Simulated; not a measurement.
# Be2Li2P2, B3LYP: a self-consistent calculation at fixed positions

Program: an electronic-structure code (development build), plane waves with its own PAW datasets. The cell matches entry 9008325 of the Crystallography Open Database, at 0.973 times its volume per atom.

## Input

Lengths are in Å, energies in eV and positions fractional. Keys for the starting density, mixing and convergence are left out.

```yaml
crystal:
  lattice:
    - [3.584224, 0.0, 0.0]
    - [0.0, 3.584224, 0.0]
    - [0.0, 0.0, 5.97734]
  atoms:
    - { symbol: Be, position: [0.0, 0.0, 0.0] }
    - { symbol: Be, position: [0.5, 0.5, 0.0] }
    - { symbol: Li, position: [0.5, 0.0, 0.659] }
    - { symbol: Li, position: [0.0, 0.5, 0.341] }
    - { symbol: P, position: [0.5, 0.0, 0.219] }
    - { symbol: P, position: [0.0, 0.5, 0.781] }
kpoints:
  mp_grid: { grid: [3, 3, 2], shift: [0, 0, 0] }
magnetization:
  spin_polarized: false
scf:
  occupations: { method: gaussian, width: 0.1254 }
hamiltonian:
  pseudopotentials: { kind: paw }
  xc: b3lyp
basis:
  ecutwfc: 420
```

## Result

The hybrid ran on the mesh above. Its free energy and density were then corrected to a 5×5×3 mesh, by adding the change that a BLYP run showed between the two meshes.

- Free energy: -2121.5762 eV per cell, -353.5960 eV per atom (its zero depends on the PAW datasets)
- Valence electrons: 20
- k-points at the start of the run: 6
- Spin: not polarised

Electrons near each atom are the smooth valence density's integral over a sphere (radii in Å: Be 1.31, Li 1.40, P 1.39). The spheres may overlap, only waves up to 11 Å⁻¹ are summed, and the values aren't ionic charges.

| Atom | Electrons |
|---|---|
| Be 1 | 2.27 |
| Be 2 | 2.27 |
| Li 3 | 2.79 |
| Li 4 | 2.79 |
| P 5 | 4.85 |
| P 6 | 4.85 |

Long-wave Fourier components of the smooth valence density, as its integral over the cell times exp(-iG·r), in electrons:

| h k l | d, Å | Re | Im |
|---|---|---|---|
| 0 0 1 | 5.977 | 1.72 | 0.00 |
| 0 1 1 | 3.074 | 0.00 | -0.78 |
| 0 1 -1 | 3.074 | 0.00 | 0.78 |
| 1 0 1 | 3.074 | 0.00 | 0.78 |
| 1 0 -1 | 3.074 | 0.00 | -0.78 |
| 0 0 2 | 2.989 | -3.84 | 0.00 |
| 1 1 0 | 2.534 | -5.07 | 0.00 |
| 1 -1 0 | 2.534 | -5.07 | 0.00 |
| 1 1 1 | 2.333 | 1.90 | 0.00 |
| 1 1 -1 | 2.333 | 1.90 | 0.00 |
| 1 -1 1 | 2.333 | 1.90 | 0.00 |
| 1 -1 -1 | 2.333 | 1.90 | 0.00 |
| 0 1 2 | 2.295 | 0.00 | -3.58 |
| 0 1 -2 | 2.295 | 0.00 | 3.58 |

This state isn't known to be the ground state.
